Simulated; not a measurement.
# TlZn, r2SCAN: a self-consistent calculation at fixed positions

Program: an electronic-structure code (development build), plane waves with its own PAW datasets. The system is an isolated atom, molecule or cluster in a periodic box.

## Input

Lengths are in Å, energies in eV and positions fractional. Keys for the starting density, mixing and convergence are left out.

```yaml
crystal:
  lattice:
    - [9.694243, 0.0, 0.0]
    - [0.0, 10.903797, 0.0]
    - [0.0, 0.0, 10.584181]
  atoms:
    - { symbol: Tl, position: [0.324981, 0.835884, 0.607948] }
    - { symbol: Zn, position: [0.398763, 0.688539, 0.45532] }
kpoints:
  mp_grid: { grid: [1, 1, 1], shift: [0.0, 0.0, 0.0] }
magnetization:
  spin_polarized: false
scf:
  occupations: { method: methfessel_paxton, width: 0.0507 }
  lower_state_search: "off"
hamiltonian:
  pseudopotentials: { kind: paw }
  xc: r2scan
basis:
  ecutwfc: 500
```

## Result

- Free energy: -14780.3911 eV per cell, -7390.1956 eV per atom (its zero depends on the PAW datasets)
- Energy extrapolated to zero smearing: -14780.3876 eV per cell
- Valence electrons: 25
- k-points at the start of the run: 1
- Spin: not polarised

Electrons near each atom are the smooth valence density's integral over a sphere (radii in Å: Tl 1.40, Zn 1.40). The spheres may overlap, only waves up to 11 Å⁻¹ are summed, and the values aren't ionic charges.

| Atom | Electrons |
|---|---|
| Tl 1 | 11.27 |
| Zn 2 | 11.06 |

Long-wave Fourier components of the smooth valence density, as its integral over the cell times exp(-iG·r), in electrons:

| h k l | d, Å | Re | Im |
|---|---|---|---|
| 0 1 0 | 10.904 | 1.91 | 21.2 |
| 0 0 1 | 10.584 | -20.6 | 4.44 |
| 1 0 0 | 9.694 | -14.8 | -17.7 |
| 0 1 1 | 7.595 | -3.92 | -12.9 |
| 0 1 -1 | 7.595 | 2.75 | -22.4 |
| 1 1 0 | 7.245 | 15.5 | -15.5 |
| 1 -1 0 | 7.245 | -14.2 | 10.0 |
| 1 0 1 | 7.149 | 17.3 | 13.5 |
| 1 0 -1 | 7.149 | 8.06 | 15.0 |
| 1 1 1 | 5.979 | -9.14 | 13.7 |
| 1 1 -1 | 5.979 | -17.3 | 11.4 |
| 1 -1 1 | 5.979 | 14.3 | -15.5 |
| 1 -1 -1 | 5.979 | 7.65 | -3.47 |
| 0 2 0 | 5.452 | -12.4 | 1.78 |

This state isn't known to be the ground state.
